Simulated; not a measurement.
# Li4Cl4, r2SCAN: a self-consistent calculation at fixed positions

Program: an electronic-structure code (development build), plane waves with its own PAW datasets. The cell is a known structure type with other elements put in, at an estimated volume, with no exact symmetry. It was generated, and needn't be a real material.

## Input

Lengths are in Å, energies in eV and positions fractional. Keys for the starting density, mixing and convergence are left out.

```yaml
crystal:
  lattice:
    - [-2.57374781, 5.11269478, 2.61467084]
    - [2.58462283, -2.53850331, 5.20452855]
    - [2.607532, 2.57087368, 0.00473059]
  atoms:
    - { symbol: Li, position: [0.941876, 0.984593, 0.018833] }
    - { symbol: Li, position: [0.018733, 0.528556, 0.447499] }
    - { symbol: Li, position: [0.525901, 0.750573, 0.683177] }
    - { symbol: Li, position: [0.515242, 0.231853, 0.240534] }
    - { symbol: Cl, position: [0.177174, 0.369579, 0.910902] }
    - { symbol: Cl, position: [0.243038, 0.845053, 0.427133] }
    - { symbol: Cl, position: [0.770152, 0.138176, 0.611191] }
    - { symbol: Cl, position: [0.764051, 0.6233, 0.119195] }
kpoints:
  mp_grid: { grid: [3, 3, 5], shift: [0.5, 0.5, 0.5] }
magnetization:
  spin_polarized: false
scf:
  occupations: { method: fermi_dirac }
  lower_state_search: "off"
hamiltonian:
  pseudopotentials: { kind: paw }
  xc: r2scan
basis:
  ecutwfc: 500
```

## Result

- Free energy: -5170.3912 eV per cell, -646.2989 eV per atom (its zero depends on the PAW datasets)
- Energy extrapolated to zero smearing: -5170.3912 eV per cell
- Valence electrons: 40
- k-points at the start of the run: 23
- Spin: not polarised

Electrons near each atom are the smooth valence density's integral over a sphere (radii in Å: Li 1.40, Cl 1.28). The spheres may overlap, only waves up to 11 Å⁻¹ are summed, and the values aren't ionic charges.

| Atom | Electrons |
|---|---|
| Li 1 | 2.79 |
| Li 2 | 3.05 |
| Li 3 | 2.62 |
| Li 4 | 2.45 |
| Cl 5 | 6.29 |
| Cl 6 | 6.28 |
| Cl 7 | 6.30 |
| Cl 8 | 6.30 |

Long-wave Fourier components of the smooth valence density, as its integral over the cell times exp(-iG·r), in electrons:

| h k l | d, Å | Re | Im |
|---|---|---|---|
| 0 1 0 | 6.259 | -0.85 | 0.92 |
| 1 0 0 | 5.964 | 4.12 | 1.65 |
| 1 -1 0 | 4.711 | -2.86 | 2.18 |
| 1 1 0 | 4.009 | -0.70 | -0.07 |
| 0 0 1 | 3.510 | -0.97 | -0.82 |
| 1 0 1 | 3.490 | 2.21 | 1.57 |
| 0 1 1 | 3.136 | -1.20 | -0.74 |
| 0 2 0 | 3.130 | -2.24 | -0.94 |
| 1 -1 1 | 3.100 | 0.89 | 0.33 |
| 1 1 1 | 2.999 | -6.97 | 1.29 |
| 0 1 -1 | 2.992 | -6.73 | -3.21 |
| 2 0 0 | 2.982 | -5.99 | -1.80 |
| 1 -2 0 | 2.974 | -6.53 | -0.06 |
| 2 -1 0 | 2.877 | 0.89 | 4.06 |

This state isn't known to be the ground state.
